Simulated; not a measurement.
# SbSe4Cu2Hg, PBE: a self-consistent calculation at fixed positions

Program: an electronic-structure code (development build), plane waves with its own PAW datasets. The cell is a known structure type with other elements put in, at an estimated volume. It was generated, and needn't be a real material.

## Input

Lengths are in Å, energies in eV and positions fractional. Keys for the starting density, mixing and convergence are left out.

```yaml
crystal:
  lattice:
    - [0.0, 5.881606, 0.0]
    - [5.881606, 0.0, 0.0]
    - [2.940803, 2.940803, -5.76067]
  atoms:
    - { symbol: Sb, position: [0.5, 0.5, 0.0] }
    - { symbol: Se, position: [0.3973, 0.3973, 0.7236] }
    - { symbol: Se, position: [0.6027, 0.1209, 0.2764] }
    - { symbol: Se, position: [0.8791, 0.8791, 0.7236] }
    - { symbol: Se, position: [0.1209, 0.6027, 0.2764] }
    - { symbol: Cu, position: [0.75, 0.25, 0.5] }
    - { symbol: Cu, position: [0.25, 0.75, 0.5] }
    - { symbol: Hg, position: [0.0, 0.0, 0.0] }
kpoints:
  mp_grid: { grid: [4, 4, 3], shift: [0.0, 0.0, 0.0] }
magnetization:
  spin_polarized: false
scf:
  occupations: { method: fermi_dirac }
  lower_state_search: "off"
hamiltonian:
  pseudopotentials: { kind: paw }
  xc: pbe
basis:
  ecutwfc: 420
```

## Result

- Free energy: -55425.4823 eV per cell, -6928.1853 eV per atom (its zero depends on the PAW datasets)
- Energy extrapolated to zero smearing: -55425.4358 eV per cell
- Valence electrons: 137
- k-points at the start of the run: 17
- Spin: not polarised

Electrons near each atom are the smooth valence density's integral over a sphere (radii in Å: Sb 1.40, Se 1.40, Cu 1.40, Hg 1.40). The spheres may overlap, only waves up to 11 Å⁻¹ are summed, and the values aren't ionic charges.

| Atom | Electrons |
|---|---|
| Sb 1 | 13.18 |
| Se 2 | 15.11 |
| Se 3 | 15.11 |
| Se 4 | 15.11 |
| Se 5 | 15.11 |
| Cu 6 | 18.55 |
| Cu 7 | 18.55 |
| Hg 8 | 18.60 |

Long-wave Fourier components of the smooth valence density, as its integral over the cell times exp(-iG·r), in electrons:

| h k l | d, Å | Re | Im |
|---|---|---|---|
| 0 0 1 | 5.761 | -14.5 | 0.00 |
| 0 1 0 | 5.239 | 2.70 | 0.00 |
| 0 1 1 | 5.239 | 2.70 | 0.00 |
| 1 0 0 | 5.239 | 2.70 | 0.00 |
| 1 0 1 | 5.239 | 2.70 | 0.00 |
| 1 1 1 | 4.159 | -6.30 | 0.00 |
| 1 -1 0 | 4.159 | -6.30 | 0.00 |
| 1 1 0 | 3.372 | 53.8 | 45.9 |
| 1 1 2 | 3.372 | 53.8 | -45.9 |
| 1 -1 1 | 3.372 | 53.8 | 45.9 |
| 1 -1 -1 | 3.372 | 53.8 | -45.9 |
| 0 1 2 | 3.216 | 6.17 | 0.00 |
| 0 1 -1 | 3.216 | 6.17 | 0.00 |
| 1 0 2 | 3.216 | 6.17 | 0.00 |

This state isn't known to be the ground state.
